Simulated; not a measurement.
# Nb2Br10, PBE: a self-consistent calculation at fixed positions

Program: an electronic-structure code (development build), plane waves with its own PAW datasets. The cell is a slab in vacuum. It was generated, and needn't be a real material.

## Input

Lengths are in Å, energies in eV and positions fractional. Keys for the starting density, mixing and convergence are left out.

```yaml
crystal:
  lattice:
    - [7.126807, 0.0, 0.0]
    - [0.223474, 11.788743, 0.0]
    - [0.0, 0.0, 18.03450328]
  atoms:
    - { symbol: Nb, position: [0.762568, 0.754944, 0.3976467] }
    - { symbol: Nb, position: [0.884348, 0.510758, 0.56723138] }
    - { symbol: Br, position: [0.053922, 0.650059, 0.45708591] }
    - { symbol: Br, position: [0.600106, 0.603896, 0.5022182] }
    - { symbol: Br, position: [0.301383, 0.889286, 0.56386578] }
    - { symbol: Br, position: [0.343182, 0.360488, 0.38897346] }
    - { symbol: Br, position: [0.800127, 0.891863, 0.50239732] }
    - { symbol: Br, position: [0.873982, 0.359262, 0.46934472] }
    - { symbol: Br, position: [0.023045, 0.123518, 0.61102654] }
    - { symbol: Br, position: [0.214894, 0.444098, 0.59654678] }
    - { symbol: Br, position: [0.510179, 0.15539, 0.56151992] }
    - { symbol: Br, position: [0.135834, 0.091699, 0.41547399] }
kpoints:
  mp_grid: { grid: [3, 2, 1], shift: [0.5, 0.5, 0.0] }
magnetization:
  spin_polarized: false
scf:
  occupations: { method: fermi_dirac }
hamiltonian:
  pseudopotentials: { kind: paw }
  xc: pbe
basis:
  ecutwfc: 420
```

## Result

- Free energy: -36931.7246 eV per cell, -3077.6437 eV per atom (its zero depends on the PAW datasets)
- Energy extrapolated to zero smearing: -36931.2297 eV per cell
- Valence electrons: 96
- k-points at the start of the run: 3
- Spin: not polarised

Electrons near each atom are the smooth valence density's integral over a sphere (radii in Å: Nb 1.40, Br 1.40). The spheres may overlap, only waves up to 11 Å⁻¹ are summed, and the values aren't ionic charges.

| Atom | Electrons |
|---|---|
| Nb 1 | 11.05 |
| Nb 2 | 11.06 |
| Br 3 | 6.00 |
| Br 4 | 6.05 |
| Br 5 | 5.82 |
| Br 6 | 5.83 |
| Br 7 | 5.94 |
| Br 8 | 5.94 |
| Br 9 | 5.77 |
| Br 10 | 6.00 |
| Br 11 | 5.77 |
| Br 12 | 5.80 |

Long-wave Fourier components of the smooth valence density, as its integral over the cell times exp(-iG·r), in electrons:

| h k l | d, Å | Re | Im |
|---|---|---|---|
| 0 0 1 | 18.035 | -83.3 | 0.45 |
| 0 1 0 | 11.789 | -11.0 | 4.03 |
| 0 1 1 | 9.868 | 16.5 | -5.16 |
| 0 1 -1 | 9.868 | 3.73 | -4.57 |
| 0 0 2 | 9.017 | 51.8 | -1.58 |
| 0 1 2 | 7.162 | -17.6 | 7.61 |
| 0 1 -2 | 7.162 | 1.97 | 5.31 |
| 1 0 0 | 7.125 | 16.0 | 7.76 |
| 1 0 1 | 6.627 | -9.63 | -6.41 |
| 1 0 -1 | 6.627 | -17.8 | -10.6 |
| 1 1 0 | 6.150 | -21.5 | -5.82 |
| 1 -1 0 | 6.048 | 11.2 | -6.95 |
| 0 0 3 | 6.011 | -16.7 | 3.46 |
| 0 2 0 | 5.894 | 4.31 | -1.71 |

This state isn't known to be the ground state.
